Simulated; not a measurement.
# P2Cr2V8, a composed functional: a self-consistent calculation at fixed positions

Program: an electronic-structure code (development build), plane waves with its own PAW datasets. The cell is a known structure type with other elements put in, at an estimated volume. It was generated, and needn't be a real material.

## Input

Lengths are in Å, energies in eV and positions fractional. Keys for the starting density, mixing and convergence are left out.

```yaml
crystal:
  lattice:
    - [5.91232238, 0.0, 0.0]
    - [0.0, 5.91232238, 0.0]
    - [0.0, 0.0, 4.82804291]
  atoms:
    - { symbol: P, position: [0.5, 0.5, 0.25] }
    - { symbol: P, position: [0.5, 0.5, 0.75] }
    - { symbol: Cr, position: [0.0, 0.0, 0.25] }
    - { symbol: Cr, position: [0.0, 0.0, 0.75] }
    - { symbol: V, position: [0.162, 0.662, 0.0] }
    - { symbol: V, position: [0.338, 0.162, 0.0] }
    - { symbol: V, position: [0.838, 0.338, 0.0] }
    - { symbol: V, position: [0.662, 0.838, 0.0] }
    - { symbol: V, position: [0.162, 0.338, 0.5] }
    - { symbol: V, position: [0.338, 0.838, 0.5] }
    - { symbol: V, position: [0.838, 0.662, 0.5] }
    - { symbol: V, position: [0.662, 0.162, 0.5] }
kpoints:
  mp_grid: { grid: [3, 3, 4], shift: [0.0, 0.0, 0.0] }
magnetization:
  spin_polarized: false
scf:
  occupations: { method: methfessel_paxton, width: 0.0171 }
  lower_state_search: "off"
hamiltonian:
  pseudopotentials: { kind: paw }
  xc:
    exchange: { pbe: { weight: 1.0, kappa: 0.811, mu: 0.2164 } }
    correlation: lyp
basis:
  ecutwfc: 420
```

## Result

- Free energy: -31564.9112 eV per cell, -2630.4093 eV per atom (its zero depends on the PAW datasets)
- Energy extrapolated to zero smearing: -31564.9114 eV per cell
- Valence electrons: 142
- k-points at the start of the run: 9
- Spin: not polarised

Electrons near each atom are the smooth valence density's integral over a sphere (radii in Å: P 1.39, Cr 1.40, V 1.40). The spheres may overlap, only waves up to 11 Å⁻¹ are summed, and the values aren't ionic charges.

| Atom | Electrons |
|---|---|
| P 1 | 5.16 |
| P 2 | 5.16 |
| Cr 3 | 14.05 |
| Cr 4 | 14.05 |
| V 5 | 12.27 |
| V 6 | 12.27 |
| V 7 | 12.27 |
| V 8 | 12.27 |
| V 9 | 12.27 |
| V 10 | 12.27 |
| V 11 | 12.27 |
| V 12 | 12.27 |

Long-wave Fourier components of the smooth valence density, as its integral over the cell times exp(-iG·r), in electrons:

| h k l | d, Å | Re | Im |
|---|---|---|---|
| 0 1 0 | 5.912 | 17.4 | 0.00 |
| 1 0 0 | 5.912 | 17.4 | 0.00 |
| 1 1 0 | 4.181 | 5.95 | 0.00 |
| 1 -1 0 | 4.181 | 5.95 | 0.00 |
| 0 2 0 | 2.956 | -7.54 | 0.00 |
| 2 0 0 | 2.956 | -7.54 | 0.00 |
| 1 2 0 | 2.644 | 14.5 | 0.00 |
| 1 -2 0 | 2.644 | 14.5 | 0.00 |
| 2 1 0 | 2.644 | 14.5 | 0.00 |
| 2 -1 0 | 2.644 | 14.5 | 0.00 |
| 0 0 2 | 2.414 | 37.6 | 0.00 |
| 1 2 1 | 2.319 | -40.5 | 0.00 |
| 1 2 -1 | 2.319 | -40.5 | 0.00 |
| 1 -2 1 | 2.319 | 40.5 | 0.00 |

This state isn't known to be the ground state.
